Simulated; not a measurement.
# SnBF6, PBE: a self-consistent calculation at fixed positions

Program: an electronic-structure code (development build), plane waves with its own PAW datasets. The cell is a known structure type with other elements put in, then strained and with its atoms displaced. It was generated, and needn't be a real material.

## Input

Lengths are in Å, energies in eV and positions fractional. Keys for the starting density, mixing and convergence are left out.

```yaml
crystal:
  lattice:
    - [2.535169, 4.592094, 0.061111]
    - [-2.781994, 4.734599, 0.142173]
    - [0.011672, -3.006674, 4.44857]
  atoms:
    - { symbol: Sn, position: [0.013154, 0.009902, 0.007195] }
    - { symbol: B, position: [0.50993, 0.499731, 0.503346] }
    - { symbol: F, position: [0.418511, 0.811694, 0.26432] }
    - { symbol: F, position: [0.005361, 0.422287, 0.256809] }
    - { symbol: F, position: [0.821068, 0.027733, 0.258523] }
    - { symbol: F, position: [0.584082, 0.19499, 0.746851] }
    - { symbol: F, position: [0.998973, 0.56374, 0.760148] }
    - { symbol: F, position: [0.194325, 0.978363, 0.752842] }
kpoints:
  mp_grid: { grid: [4, 4, 4], shift: [0.5, 0.0, 0.0] }
magnetization:
  spin_polarized: false
scf:
  occupations: { method: fermi_dirac }
  lower_state_search: "off"
hamiltonian:
  pseudopotentials: { kind: paw }
  xc: pbe
basis:
  ecutwfc: 420
```

## Result

- Free energy: -11023.6056 eV per cell, -1377.9507 eV per atom (its zero depends on the PAW datasets)
- Energy extrapolated to zero smearing: -11023.5345 eV per cell
- Valence electrons: 59
- k-points at the start of the run: 32
- Spin: not polarised

Electrons near each atom are the smooth valence density's integral over a sphere (radii in Å: Sn 1.40, B 1.15, F 0.96). The spheres may overlap, only waves up to 11 Å⁻¹ are summed, and the values aren't ionic charges.

| Atom | Electrons |
|---|---|
| Sn 1 | 12.77 |
| B 2 | 1.57 |
| F 3 | 6.66 |
| F 4 | 6.63 |
| F 5 | 6.65 |
| F 6 | 6.64 |
| F 7 | 6.57 |
| F 8 | 6.68 |

Long-wave Fourier components of the smooth valence density, as its integral over the cell times exp(-iG·r), in electrons:

| h k l | d, Å | Re | Im |
|---|---|---|---|
| 0 1 0 | 4.524 | 14.2 | -1.49 |
| 0 0 1 | 4.512 | 7.85 | -0.42 |
| 1 1 -1 | 4.345 | 15.0 | -0.11 |
| 1 0 0 | 4.276 | 14.9 | -1.03 |
| 1 1 0 | 3.915 | 7.94 | -2.29 |
| 0 1 -1 | 3.787 | 5.88 | 0.23 |
| 1 0 -1 | 3.761 | 6.35 | -0.05 |
| 0 1 1 | 2.814 | 11.5 | -1.20 |
| 1 2 -1 | 2.742 | -5.94 | -1.85 |
| 1 0 1 | 2.702 | 12.7 | -1.59 |
| 1 1 -2 | 2.683 | 9.58 | 0.76 |
| 1 -1 0 | 2.655 | -6.48 | 0.16 |
| 2 1 -1 | 2.620 | -3.94 | -0.45 |
| 1 2 0 | 2.401 | 27.3 | -1.87 |

This state isn't known to be the ground state.
